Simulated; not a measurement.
# Bi2YIO7ZrSr, a composed functional: a self-consistent calculation at fixed positions

Program: an electronic-structure code (development build), plane waves with its own PAW datasets. The cell is a stack of two films. It was generated, and needn't be a real material.

## Input

Lengths are in Å, energies in eV and positions fractional. Keys for the starting density, mixing and convergence are left out.

```yaml
crystal:
  lattice:
    - [4.05965, -0.105019, 0.014021]
    - [-0.105019, 4.006215, -0.02612]
    - [0.049194, -0.091643, 14.183898]
  atoms:
    - { symbol: Bi, position: [0.304962, 0.770808, 0.078744] }
    - { symbol: Bi, position: [0.301175, 0.761216, 0.406545] }
    - { symbol: "Y", position: [0.802789, 0.266745, 0.240825] }
    - { symbol: I, position: [0.794986, 0.28655, 0.555719] }
    - { symbol: O, position: [0.278355, 0.271621, 0.150137] }
    - { symbol: O, position: [0.80187, 0.757172, 0.148756] }
    - { symbol: O, position: [0.289208, 0.292026, 0.330939] }
    - { symbol: O, position: [0.783911, 0.760159, 0.331746] }
    - { symbol: Zr, position: [0.405633, 0.141108, 0.740723] }
    - { symbol: Sr, position: [0.882845, 0.657679, 0.896029] }
    - { symbol: O, position: [0.40392, 0.170261, 0.892548] }
    - { symbol: O, position: [0.887074, 0.144994, 0.740156] }
    - { symbol: O, position: [0.413356, 0.648483, 0.744758] }
kpoints:
  mp_grid: { grid: [5, 5, 2], shift: [0.0, 0.0, 0.5] }
magnetization:
  spin_polarized: false
scf:
  occupations: { method: fermi_dirac }
  lower_state_search: "off"
hamiltonian:
  pseudopotentials: { kind: paw }
  xc: { exchange: { pbe: 0.76, rpbe: 0.24 }, correlation: pbe }
basis:
  ecutwfc: 420
```

## Result

- Free energy: -47881.7654 eV per cell, -3683.2127 eV per atom (its zero depends on the PAW datasets)
- Energy extrapolated to zero smearing: -47881.7279 eV per cell
- Valence electrons: 122
- k-points at the start of the run: 25
- Spin: not polarised

Electrons near each atom are the smooth valence density's integral over a sphere (radii in Å: Bi 1.40, Y 1.40, I 1.40, O 0.95, Zr 1.40, Sr 1.40). The spheres may overlap, only waves up to 11 Å⁻¹ are summed, and the values aren't ionic charges.

| Atom | Electrons |
|---|---|
| Bi 1 | 12.79 |
| Bi 2 | 12.69 |
| Y 3 | 8.90 |
| I 4 | 15.12 |
| O 5 | 5.68 |
| O 6 | 5.66 |
| O 7 | 5.69 |
| O 8 | 5.68 |
| Zr 9 | 10.59 |
| Sr 10 | 8.00 |
| O 11 | 5.57 |
| O 12 | 5.75 |
| O 13 | 5.76 |

Long-wave Fourier components of the smooth valence density, as its integral over the cell times exp(-iG·r), in electrons:

| h k l | d, Å | Re | Im |
|---|---|---|---|
| 0 0 1 | 14.183 | -2.17 | -6.68 |
| 0 0 2 | 7.091 | -13.2 | 0.58 |
| 0 0 3 | 4.728 | -6.50 | -13.6 |
| 1 0 0 | 4.055 | -6.96 | -3.02 |
| 0 1 0 | 4.002 | 0.99 | -4.21 |
| 1 0 1 | 3.906 | -6.99 | -15.2 |
| 1 0 -1 | 3.893 | 1.89 | -5.46 |
| 0 1 -1 | 3.864 | -10.5 | 7.62 |
| 0 1 1 | 3.839 | 15.2 | 16.2 |
| 0 0 4 | 3.546 | -7.18 | -6.60 |
| 1 0 2 | 3.530 | 11.2 | -4.78 |
| 1 0 -2 | 3.511 | -3.62 | 0.91 |
| 0 1 -2 | 3.504 | 5.37 | 11.7 |
| 0 1 2 | 3.466 | -13.9 | 11.2 |

This state isn't known to be the ground state.
